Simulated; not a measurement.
# Pt6Ge2Cu2, a composed functional: a self-consistent calculation at fixed positions

Program: an electronic-structure code (development build), plane waves with its own PAW datasets. The cell is a known structure type with other elements put in, at an estimated volume. It was generated, and needn't be a real material.

## Input

Lengths are in Å, energies in eV and positions fractional. Keys for the starting density, mixing and convergence are left out.

```yaml
crystal:
  lattice:
    - [5.450287, 0.0, 0.0]
    - [0.0, 9.65155, 0.0]
    - [0.0, 0.0, 3.326946]
  atoms:
    - { symbol: Pt, position: [0.807, 0.153, 0.5] }
    - { symbol: Pt, position: [0.193, 0.653, 0.5] }
    - { symbol: Pt, position: [0.302, 0.0, 0.0] }
    - { symbol: Pt, position: [0.698, 0.5, 0.0] }
    - { symbol: Ge, position: [0.08, 0.0, 0.5] }
    - { symbol: Ge, position: [0.92, 0.5, 0.5] }
    - { symbol: Cu, position: [0.5, 0.25, 0.0] }
    - { symbol: Cu, position: [0.5, 0.75, 0.0] }
    - { symbol: Pt, position: [0.807, 0.847, 0.5] }
    - { symbol: Pt, position: [0.193, 0.347, 0.5] }
kpoints:
  mp_grid: { grid: [4, 2, 5], shift: [0.0, 0.5, 0.5] }
magnetization:
  spin_polarized: false
scf:
  occupations: { method: fermi_dirac }
  lower_state_search: "off"
hamiltonian:
  pseudopotentials: { kind: paw }
  xc: { exchange: r2scan, correlation: pbe }
basis:
  ecutwfc: 500
```

## Result

- Free energy: -97065.9623 eV per cell, -9706.5962 eV per atom (its zero depends on the PAW datasets)
- Energy extrapolated to zero smearing: -97065.9022 eV per cell
- Valence electrons: 174
- k-points at the start of the run: 9
- Spin: not polarised

Electrons near each atom are the smooth valence density's integral over a sphere (radii in Å: Pt 1.40, Ge 1.40, Cu 1.40). The spheres may overlap, only waves up to 11 Å⁻¹ are summed, and the values aren't ionic charges.

| Atom | Electrons |
|---|---|
| Pt 1 | 17.16 |
| Pt 2 | 17.16 |
| Pt 3 | 17.61 |
| Pt 4 | 17.61 |
| Ge 5 | 15.53 |
| Ge 6 | 15.53 |
| Cu 7 | 18.71 |
| Cu 8 | 18.71 |
| Pt 9 | 17.16 |
| Pt 10 | 17.16 |

Long-wave Fourier components of the smooth valence density, as its integral over the cell times exp(-iG·r), in electrons:

| h k l | d, Å | Re | Im |
|---|---|---|---|
| 1 0 0 | 5.450 | -1.46 | 0.00 |
| 0 2 0 | 4.826 | -1.12 | 0.00 |
| 1 1 0 | 4.746 | 0.00 | -7.60 |
| 1 -1 0 | 4.746 | 0.00 | -7.60 |
| 1 2 0 | 3.613 | 35.8 | 0.00 |
| 1 -2 0 | 3.613 | 35.8 | 0.00 |
| 0 0 1 | 3.327 | -13.6 | 0.00 |
| 1 0 1 | 2.840 | -65.9 | 0.00 |
| 1 0 -1 | 2.840 | -65.9 | 0.00 |
| 1 3 0 | 2.771 | 0.00 | -64.4 |
| 1 -3 0 | 2.771 | 0.00 | -64.4 |
| 0 2 1 | 2.739 | -12.8 | 0.00 |
| 0 2 -1 | 2.739 | -12.8 | 0.00 |
| 2 0 0 | 2.725 | -8.07 | 0.00 |

This state isn't known to be the ground state.
